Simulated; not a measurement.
# Fe2Rb2S4, r2SCAN +U: a self-consistent calculation at fixed positions

Program: an electronic-structure code (development build), plane waves with its own PAW datasets. The cell matches entry 1008341 of the Crystallography Open Database, at 0.972 times its volume per atom.

## Input

Lengths are in Å, energies in eV and positions fractional. Keys for the starting density, mixing and convergence are left out.

```yaml
crystal:
  lattice:
    - [3.58809197, 5.82513979, 0.0]
    - [3.58809197, -5.82513979, 0.0]
    - [2.02407017, 0.0, -5.00974898]
  atoms:
    - { symbol: Fe, position: [0.0, 0.0, 0.75] }
    - { symbol: Fe, position: [0.0, 0.0, 0.25] }
    - { symbol: Rb, position: [0.355, 0.645, 0.75] }
    - { symbol: Rb, position: [0.645, 0.355, 0.25] }
    - { symbol: S, position: [0.312, 0.106, 0.9] }
    - { symbol: S, position: [0.894, 0.688, 0.6] }
    - { symbol: S, position: [0.688, 0.894, 0.1] }
    - { symbol: S, position: [0.106, 0.312, 0.4] }
kpoints:
  mp_grid: { grid: [3, 3, 4], shift: [0.0, 0.0, 0.0] }
magnetization:
  spin_polarized: true
scf:
  occupations: { method: fermi_dirac }
hamiltonian:
  pseudopotentials: { kind: paw }
  xc: r2scan
  hubbard:
    projectors: all-electron-ortho-atomic
    sites: [{ species: Fe, l: d, u_eff: 5.03 }]
basis:
  ecutwfc: 500
```

## Result

- Free energy: -19154.3824 eV per cell, -2394.2978 eV per atom (its zero depends on the PAW datasets)
- Energy extrapolated to zero smearing: -19154.3823 eV per cell
- Valence electrons: 74
- k-points at the start of the run: 19 (the crystal's symmetry wasn't imposed)
- Spin: collinear
- Total spin moment of the cell: about 0.0 μB

Electrons near each atom are the smooth valence density's integral over a sphere (radii in Å: Fe 1.40, Rb 1.40, S 1.32). The spheres may overlap, only waves up to 11 Å⁻¹ are summed, and the values aren't ionic charges. The spin moments are the program's own, from other spheres that don't overlap.

| Atom | Electrons | Spin moment, μB |
|---|---|---|
| Fe 1 | 15.57 | 3.72 |
| Fe 2 | 15.57 | -3.72 |
| Rb 3 | 7.47 | 0.00 |
| Rb 4 | 7.47 | 0.00 |
| S 5 | 5.42 | 0.00 |
| S 6 | 5.42 | 0.00 |
| S 7 | 5.42 | 0.00 |
| S 8 | 5.42 | 0.00 |

Long-wave Fourier components of the smooth valence density, as its integral over the cell times exp(-iG·r), in electrons:

| h k l | d, Å | Re | Im |
|---|---|---|---|
| 1 -1 0 | 5.825 | 30.4 | 0.00 |
| 0 1 0 | 5.778 | 23.9 | 0.00 |
| 1 0 0 | 5.778 | 23.9 | 0.00 |
| 0 1 1 | 4.597 | -3.06 | 0.00 |
| 1 0 1 | 4.597 | 3.06 | 0.00 |
| 1 -1 1 | 3.798 | -2.03 | 0.00 |
| 1 -1 -1 | 3.798 | 2.03 | 0.00 |
| 1 -2 0 | 3.354 | 31.2 | 0.00 |
| 2 -1 0 | 3.354 | 31.2 | 0.00 |
| 1 1 0 | 3.327 | 22.3 | 0.00 |
| 0 1 -1 | 3.292 | 14.4 | 0.00 |
| 1 0 -1 | 3.292 | -14.4 | 0.00 |
| 1 -2 -1 | 3.068 | 3.09 | 0.00 |
| 2 -1 1 | 3.068 | -3.09 | 0.00 |

This state isn't known to be the ground state.
